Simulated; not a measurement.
# S2F2Er2, a composed functional: a self-consistent calculation at fixed positions

Program: an electronic-structure code (development build), plane waves with its own PAW datasets. The cell is a known structure type with other elements put in, at an estimated volume. It was generated, and needn't be a real material.

## Input

Lengths are in Å, energies in eV and positions fractional. Keys for the starting density, mixing and convergence are left out.

```yaml
crystal:
  lattice:
    - [3.71211288, 0.0, 0.0]
    - [0.0, 3.71211288, 0.0]
    - [0.0, 0.0, 6.66255148]
  atoms:
    - { symbol: S, position: [0.25, 0.25, 0.6461] }
    - { symbol: S, position: [0.75, 0.75, 0.3539] }
    - { symbol: F, position: [0.75, 0.25, 0.0] }
    - { symbol: F, position: [0.25, 0.75, 0.0] }
    - { symbol: Er, position: [0.25, 0.25, 0.22887] }
    - { symbol: Er, position: [0.75, 0.75, 0.77113] }
kpoints:
  mp_grid: { grid: [5, 5, 3], shift: [0.0, 0.0, 0.0] }
magnetization:
  spin_polarized: false
scf:
  occupations: { method: fermi_dirac }
  lower_state_search: "off"
hamiltonian:
  pseudopotentials: { kind: paw }
  xc: { exchange: { rpw86: 0.33, rpbe: 0.67 }, correlation: lyp }
basis:
  ecutwfc: 420
```

## Result

- Free energy: -27669.2340 eV per cell, -4611.5390 eV per atom (its zero depends on the PAW datasets)
- Energy extrapolated to zero smearing: -27668.7058 eV per cell
- Valence electrons: 70
- k-points at the start of the run: 12
- Spin: not polarised

Electrons near each atom are the smooth valence density's integral over a sphere (radii in Å: S 1.32, F 0.96, Er 1.40). The spheres may overlap, only waves up to 11 Å⁻¹ are summed, and the values aren't ionic charges.

| Atom | Electrons |
|---|---|
| S 1 | 5.48 |
| S 2 | 5.48 |
| F 3 | 6.77 |
| F 4 | 6.77 |
| Er 5 | 19.99 |
| Er 6 | 19.99 |

Long-wave Fourier components of the smooth valence density, as its integral over the cell times exp(-iG·r), in electrons:

| h k l | d, Å | Re | Im |
|---|---|---|---|
| 0 0 1 | 6.663 | 12.3 | 0.00 |
| 0 0 2 | 3.331 | -20.0 | 0.00 |
| 0 1 1 | 3.243 | -25.3 | 0.00 |
| 0 1 -1 | 3.243 | 25.3 | 0.00 |
| 1 0 1 | 3.243 | -25.3 | 0.00 |
| 1 0 -1 | 3.243 | 25.3 | 0.00 |
| 1 1 0 | 2.625 | -20.4 | 0.00 |
| 1 -1 0 | 2.625 | 20.4 | 0.00 |
| 0 1 2 | 2.479 | -10.1 | 0.00 |
| 0 1 -2 | 2.479 | 10.1 | 0.00 |
| 1 0 2 | 2.479 | -10.1 | 0.00 |
| 1 0 -2 | 2.479 | 10.1 | 0.00 |
| 1 1 1 | 2.442 | 8.50 | 0.00 |
| 1 1 -1 | 2.442 | 8.50 | 0.00 |

This state isn't known to be the ground state.
